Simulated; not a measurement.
# TlCl, a composed functional: a self-consistent calculation at fixed positions

Program: an electronic-structure code (development build), plane waves with its own PAW datasets. The cell is a known structure type with other elements put in, at an estimated volume. It was generated, and needn't be a real material.

## Input

Lengths are in Å, energies in eV and positions fractional. Keys for the starting density, mixing and convergence are left out.

```yaml
crystal:
  lattice:
    - [3.924286, 0.0, 0.0]
    - [0.0, 3.924286, 0.0]
    - [0.0, 0.0, 3.924286]
  atoms:
    - { symbol: Tl, position: [0.0, 0.0, 0.0] }
    - { symbol: Cl, position: [0.5, 0.5, 0.5] }
kpoints:
  mp_grid: { grid: [5, 5, 5], shift: [0.5, 0.5, 0.5] }
magnetization:
  spin_polarized: false
scf:
  occupations: { method: cold, width: 0.0309 }
  lower_state_search: "off"
hamiltonian:
  pseudopotentials: { kind: paw }
  xc: { exchange: { rpbe: 0.55, pbe: 0.45 }, correlation: pbe }
basis:
  ecutwfc: 420
```

## Result

- Free energy: -12535.9385 eV per cell, -6267.9693 eV per atom (its zero depends on the PAW datasets)
- Energy extrapolated to zero smearing: -12535.9385 eV per cell
- Valence electrons: 20
- k-points at the start of the run: 10
- Spin: not polarised

Electrons near each atom are the smooth valence density's integral over a sphere (radii in Å: Tl 1.40, Cl 1.28). The spheres may overlap, only waves up to 11 Å⁻¹ are summed, and the values aren't ionic charges.

| Atom | Electrons |
|---|---|
| Tl 1 | 11.10 |
| Cl 2 | 6.16 |

Long-wave Fourier components of the smooth valence density, as its integral over the cell times exp(-iG·r), in electrons:

| h k l | d, Å | Re | Im |
|---|---|---|---|
| 0 0 1 | 3.924 | 3.89 | 0.00 |
| 0 1 0 | 3.924 | 3.89 | 0.00 |
| 1 0 0 | 3.924 | 3.89 | 0.00 |
| 0 1 1 | 2.775 | 9.48 | 0.00 |
| 0 1 -1 | 2.775 | 9.48 | 0.00 |
| 1 0 1 | 2.775 | 9.48 | 0.00 |
| 1 0 -1 | 2.775 | 9.48 | 0.00 |
| 1 1 0 | 2.775 | 9.48 | 0.00 |
| 1 -1 0 | 2.775 | 9.48 | 0.00 |
| 1 1 1 | 2.266 | 2.85 | 0.00 |
| 1 1 -1 | 2.266 | 2.85 | 0.00 |
| 1 -1 1 | 2.266 | 2.85 | 0.00 |
| 1 -1 -1 | 2.266 | 2.85 | 0.00 |
| 0 0 2 | 1.962 | 4.97 | 0.00 |

This state isn't known to be the ground state.
